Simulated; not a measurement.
# Te2Au2Rb2, r2SCAN: a self-consistent calculation at fixed positions

Program: an electronic-structure code (development build), plane waves with its own PAW datasets. The cell matches entry 1510283 of the Crystallography Open Database, at 1.050 times its volume per atom.

## Input

Lengths are in Å, energies in eV and positions fractional. Keys for the starting density, mixing and convergence are left out.

```yaml
crystal:
  lattice:
    - [6.03328, 0.0, 0.0]
    - [0.0, 5.161219, 0.0]
    - [0.0, 0.0, 7.323077]
  atoms:
    - { symbol: Te, position: [0.25, 0.0, 0.2965] }
    - { symbol: Te, position: [0.75, 0.0, 0.7035] }
    - { symbol: Au, position: [0.0, 0.0, 0.0] }
    - { symbol: Au, position: [0.5, 0.0, 0.0] }
    - { symbol: Rb, position: [0.25, 0.5, 0.7073] }
    - { symbol: Rb, position: [0.75, 0.5, 0.2927] }
kpoints:
  mp_grid: { grid: [3, 4, 3], shift: [0.0, 0.0, 0.5] }
magnetization:
  spin_polarized: false
scf:
  occupations: { method: gaussian, width: 0.0658 }
  lower_state_search: "off"
hamiltonian:
  pseudopotentials: { kind: paw }
  xc: r2scan
basis:
  ecutwfc: 500
```

## Result

- Free energy: -46877.3546 eV per cell, -7812.8924 eV per atom (its zero depends on the PAW datasets)
- Energy extrapolated to zero smearing: -46877.3546 eV per cell
- Valence electrons: 88
- k-points at the start of the run: 12
- Spin: not polarised

Electrons near each atom are the smooth valence density's integral over a sphere (radii in Å: Te 1.40, Au 1.40, Rb 1.40). The spheres may overlap, only waves up to 11 Å⁻¹ are summed, and the values aren't ionic charges.

| Atom | Electrons |
|---|---|
| Te 1 | 14.17 |
| Te 2 | 14.17 |
| Au 3 | 17.87 |
| Au 4 | 17.87 |
| Rb 5 | 7.45 |
| Rb 6 | 7.45 |

Long-wave Fourier components of the smooth valence density, as its integral over the cell times exp(-iG·r), in electrons:

| h k l | d, Å | Re | Im |
|---|---|---|---|
| 0 0 1 | 7.323 | 22.5 | 0.00 |
| 0 1 0 | 5.161 | 45.1 | 0.00 |
| 1 0 1 | 4.657 | -12.2 | 0.00 |
| 1 0 -1 | 4.657 | 12.2 | 0.00 |
| 0 1 1 | 4.219 | 25.7 | 0.00 |
| 0 1 -1 | 4.219 | 25.7 | 0.00 |
| 0 0 2 | 3.662 | -0.10 | 0.00 |
| 1 1 1 | 3.457 | -29.4 | 0.00 |
| 1 1 -1 | 3.457 | 29.4 | 0.00 |
| 1 -1 1 | 3.457 | -29.4 | 0.00 |
| 1 -1 -1 | 3.457 | 29.4 | 0.00 |
| 1 0 2 | 3.130 | 6.41 | 0.00 |
| 1 0 -2 | 3.130 | -6.41 | 0.00 |
| 2 0 0 | 3.017 | -3.69 | 0.00 |

This state isn't known to be the ground state.
